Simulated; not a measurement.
# Ta4O10, r2SCAN: a self-consistent calculation at fixed positions

Program: an electronic-structure code (development build), plane waves with its own PAW datasets. The cell is strained, with displaced atoms. It was generated, and needn't be a real material.

## Input

Lengths are in Å, energies in eV and positions fractional. Keys for the starting density, mixing and convergence are left out.

```yaml
crystal:
  lattice:
    - [6.38506596, 2.43017586, 0.04147416]
    - [6.39705064, -2.46174513, 0.05870761]
    - [1.31963355, 0.01565823, -5.38162619]
  atoms:
    - { symbol: Ta, position: [0.36943674, 0.89970346, 0.71344672] }
    - { symbol: Ta, position: [0.10506742, 0.59748361, 0.77639723] }
    - { symbol: Ta, position: [0.59167521, 0.11769969, 0.28665247] }
    - { symbol: Ta, position: [0.87757281, 0.37985941, 0.24628425] }
    - { symbol: O, position: [0.09209095, 0.90961941, 0.73610925] }
    - { symbol: O, position: [0.88685266, 0.12057845, 0.22452597] }
    - { symbol: O, position: [0.46435212, 0.30163363, 0.99814173] }
    - { symbol: O, position: [0.65217598, 0.5745621, 0.51230642] }
    - { symbol: O, position: [0.57830377, 0.64940368, 0.99544071] }
    - { symbol: O, position: [0.34615442, 0.43752593, 0.5094418] }
    - { symbol: O, position: [0.73021789, 0.86051446, 0.62659804] }
    - { symbol: O, position: [0.10351511, 0.29004256, 0.8506217] }
    - { symbol: O, position: [0.27757502, 0.13471173, 0.35271499] }
    - { symbol: O, position: [0.84059378, 0.75301753, 0.13798722] }
kpoints:
  mp_grid: { grid: [4, 4, 4], shift: [0.5, 0.0, 0.0] }
magnetization:
  spin_polarized: false
scf:
  occupations: { method: gaussian, width: 0.012 }
  lower_state_search: "off"
hamiltonian:
  pseudopotentials: { kind: paw }
  xc: r2scan
total_charge: 1
basis:
  ecutwfc: 500
```

## Result

- Free energy: -45486.7208 eV per cell, -3249.0515 eV per atom (its zero depends on the PAW datasets)
- Energy extrapolated to zero smearing: -45486.7205 eV per cell
- Valence electrons: 111
- k-points at the start of the run: 32
- Spin: not polarised

Electrons near each atom are the smooth valence density's integral over a sphere (radii in Å: Ta 1.40, O 0.95). The spheres may overlap, only waves up to 11 Å⁻¹ are summed, and the values aren't ionic charges.

| Atom | Electrons |
|---|---|
| Ta 1 | 11.94 |
| Ta 2 | 11.81 |
| Ta 3 | 12.24 |
| Ta 4 | 12.21 |
| O 5 | 5.81 |
| O 6 | 5.90 |
| O 7 | 5.86 |
| O 8 | 5.94 |
| O 9 | 5.74 |
| O 10 | 5.92 |
| O 11 | 5.79 |
| O 12 | 5.75 |
| O 13 | 5.83 |
| O 14 | 5.73 |

Long-wave Fourier components of the smooth valence density, as its integral over the cell times exp(-iG·r), in electrons:

| h k l | d, Å | Re | Im |
|---|---|---|---|
| 1 1 0 | 6.219 | -11.5 | -1.36 |
| 0 0 1 | 5.392 | -2.56 | 0.66 |
| 1 1 1 | 4.637 | 1.01 | 0.57 |
| 0 1 0 | 4.562 | -0.44 | -2.68 |
| 1 0 0 | 4.542 | -2.16 | 2.30 |
| 1 1 -1 | 3.676 | 0.26 | 1.03 |
| 1 0 1 | 3.640 | 28.8 | 5.02 |
| 0 1 1 | 3.625 | -27.1 | -2.82 |
| 0 1 -1 | 3.356 | 18.1 | 0.38 |
| 1 0 -1 | 3.328 | -16.7 | -0.61 |
| 1 2 0 | 3.173 | 3.65 | -0.53 |
| 2 1 0 | 3.153 | 4.09 | -2.01 |
| 2 2 0 | 3.110 | -25.7 | -5.00 |
| 2 2 1 | 3.011 | -0.37 | -1.72 |

This state isn't known to be the ground state.
